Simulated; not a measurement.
# Ti2O4, LDA: a self-consistent calculation at fixed positions

Program: an electronic-structure code (development build), plane waves with its own PAW datasets. The cell is strained, with displaced atoms. It was generated, and needn't be a real material.

## Input

Lengths are in Å, energies in eV and positions fractional. Keys for the starting density, mixing and convergence are left out.

```yaml
crystal:
  lattice:
    - [-1.86613635, 1.97665725, 4.8591956]
    - [1.99201742, -1.82780558, 4.85006533]
    - [1.85396306, 1.81563229, -4.80003059]
  atoms:
    - { symbol: Ti, position: [0.98842627, 0.98831368, 0.97547766], spin: 1.0 }
    - { symbol: Ti, position: [0.76246848, 0.23634351, 0.49919863], spin: 1.0 }
    - { symbol: O, position: [0.15047673, 0.17003528, 0.96457942] }
    - { symbol: O, position: [0.92941022, 0.43091767, 0.49427505] }
    - { symbol: O, position: [0.60311473, 0.07709995, 0.53779806] }
    - { symbol: O, position: [0.80638508, 0.81268184, 0.97671374] }
kpoints:
  mp_grid: { grid: [5, 5, 7], shift: [0.0, 0.0, 0.5] }
magnetization:
  spin_polarized: true
scf:
  occupations: { method: cold, width: 0.1034 }
hamiltonian:
  pseudopotentials: { kind: paw }
  xc: lda
total_charge: -2
basis:
  ecutwfc: 420
```

## Result

- Free energy: -7106.2526 eV per cell, -1184.3754 eV per atom (its zero depends on the PAW datasets)
- Energy extrapolated to zero smearing: -7106.2539 eV per cell
- Valence electrons: 50
- k-points at the start of the run: 88
- Spin: collinear
- Total spin moment of the cell: about 1.9 μB

Electrons near each atom are the smooth valence density's integral over a sphere (radii in Å: Ti 1.40, O 0.95). The spheres may overlap, only waves up to 11 Å⁻¹ are summed, and the values aren't ionic charges. The spin moments are the program's own, from other spheres that don't overlap.

| Atom | Electrons | Spin moment, μB |
|---|---|---|
| Ti 1 | 13.36 | 0.52 |
| Ti 2 | 13.16 | 0.56 |
| O 3 | 5.97 | -0.01 |
| O 4 | 5.90 | -0.01 |
| O 5 | 5.97 | -0.01 |
| O 6 | 5.92 | -0.01 |

Long-wave Fourier components of the smooth valence density, as its integral over the cell times exp(-iG·r), in electrons:

| h k l | d, Å | Re | Im |
|---|---|---|---|
| 1 1 -1 | 4.852 | 0.27 | -0.31 |
| 0 1 0 | 3.607 | 13.3 | -11.9 |
| 1 0 0 | 3.569 | 14.1 | 14.7 |
| 1 0 -1 | 3.543 | 11.9 | -13.1 |
| 0 1 -1 | 3.494 | 11.2 | 10.1 |
| 1 -1 0 | 2.709 | 0.11 | 2.46 |
| 0 0 1 | 2.690 | -0.11 | 3.39 |
| 1 2 -1 | 2.508 | -2.39 | -1.45 |
| 2 1 -1 | 2.499 | -0.92 | 0.81 |
| 2 1 -2 | 2.444 | -1.13 | -1.50 |
| 2 2 -2 | 2.426 | 9.38 | -0.02 |
| 1 2 -2 | 2.424 | -1.12 | 1.41 |
| 1 1 0 | 2.394 | 3.61 | 0.60 |
| 2 0 -1 | 2.369 | 3.20 | -0.95 |

This state isn't known to be the ground state.
